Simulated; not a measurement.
# CdSnZr2Se4, PBE: a self-consistent calculation at fixed positions

Program: an electronic-structure code (development build), plane waves with its own PAW datasets. The cell is a known structure type with other elements put in, then strained and with its atoms displaced. It was generated, and needn't be a real material.

## Input

Lengths are in Å, energies in eV and positions fractional. Keys for the starting density, mixing and convergence are left out.

```yaml
crystal:
  lattice:
    - [4.883371, 4.843887, 0.031555]
    - [4.829898, -4.791203, -0.05461]
    - [4.875678, -0.016383, -4.798051]
  atoms:
    - { symbol: Cd, position: [0.016927, 0.977785, 0.49013] }
    - { symbol: Sn, position: [0.249881, 0.715856, 0.018419] }
    - { symbol: Zr, position: [0.826393, 0.20517, 0.996703] }
    - { symbol: Zr, position: [0.524481, 0.511759, 0.472867] }
    - { symbol: Se, position: [0.597051, 0.866374, 0.985815] }
    - { symbol: Se, position: [0.119223, 0.406925, 0.013215] }
    - { symbol: Se, position: [0.310379, 0.035602, 0.608212] }
    - { symbol: Se, position: [0.909077, 0.628738, 0.428205] }
kpoints:
  mp_grid: { grid: [3, 3, 4], shift: [0.5, 0.5, 0.5] }
magnetization:
  spin_polarized: false
scf:
  occupations: { method: gaussian, width: 0.0152 }
  lower_state_search: "off"
hamiltonian:
  pseudopotentials: { kind: paw }
  xc: pbe
total_charge: -1
basis:
  ecutwfc: 420
```

## Result

- Free energy: -44511.0372 eV per cell, -5563.8797 eV per atom (its zero depends on the PAW datasets)
- Energy extrapolated to zero smearing: -44511.0360 eV per cell
- Valence electrons: 123
- k-points at the start of the run: 18
- Spin: not polarised

Electrons near each atom are the smooth valence density's integral over a sphere (radii in Å: Cd 1.40, Sn 1.40, Zr 1.40, Se 1.40). The spheres may overlap, only waves up to 11 Å⁻¹ are summed, and the values aren't ionic charges.

| Atom | Electrons |
|---|---|
| Cd 1 | 18.75 |
| Sn 2 | 12.86 |
| Zr 3 | 9.96 |
| Zr 4 | 9.99 |
| Se 5 | 15.20 |
| Se 6 | 15.36 |
| Se 7 | 15.21 |
| Se 8 | 15.29 |

Long-wave Fourier components of the smooth valence density, as its integral over the cell times exp(-iG·r), in electrons:

| h k l | d, Å | Re | Im |
|---|---|---|---|
| 1 0 0 | 5.607 | 17.9 | -10.6 |
| 0 1 1 | 5.590 | -5.54 | 10.6 |
| 1 0 1 | 5.564 | -2.99 | -10.6 |
| 0 1 0 | 5.500 | 9.74 | 15.2 |
| 1 1 1 | 4.856 | -5.78 | 4.26 |
| 1 -1 0 | 4.817 | -1.41 | 3.61 |
| 0 0 1 | 4.786 | -1.56 | -0.93 |
| 2 0 1 | 3.439 | -27.3 | -36.3 |
| 1 -1 -1 | 3.426 | -37.1 | 54.4 |
| 1 1 2 | 3.420 | -5.36 | -1.79 |
| 0 2 1 | 3.401 | -40.9 | 31.9 |
| 1 1 0 | 3.398 | -4.82 | -8.23 |
| 1 -1 1 | 3.365 | -32.7 | 51.5 |
| 2 1 2 | 2.932 | 20.3 | 2.38 |

This state isn't known to be the ground state.
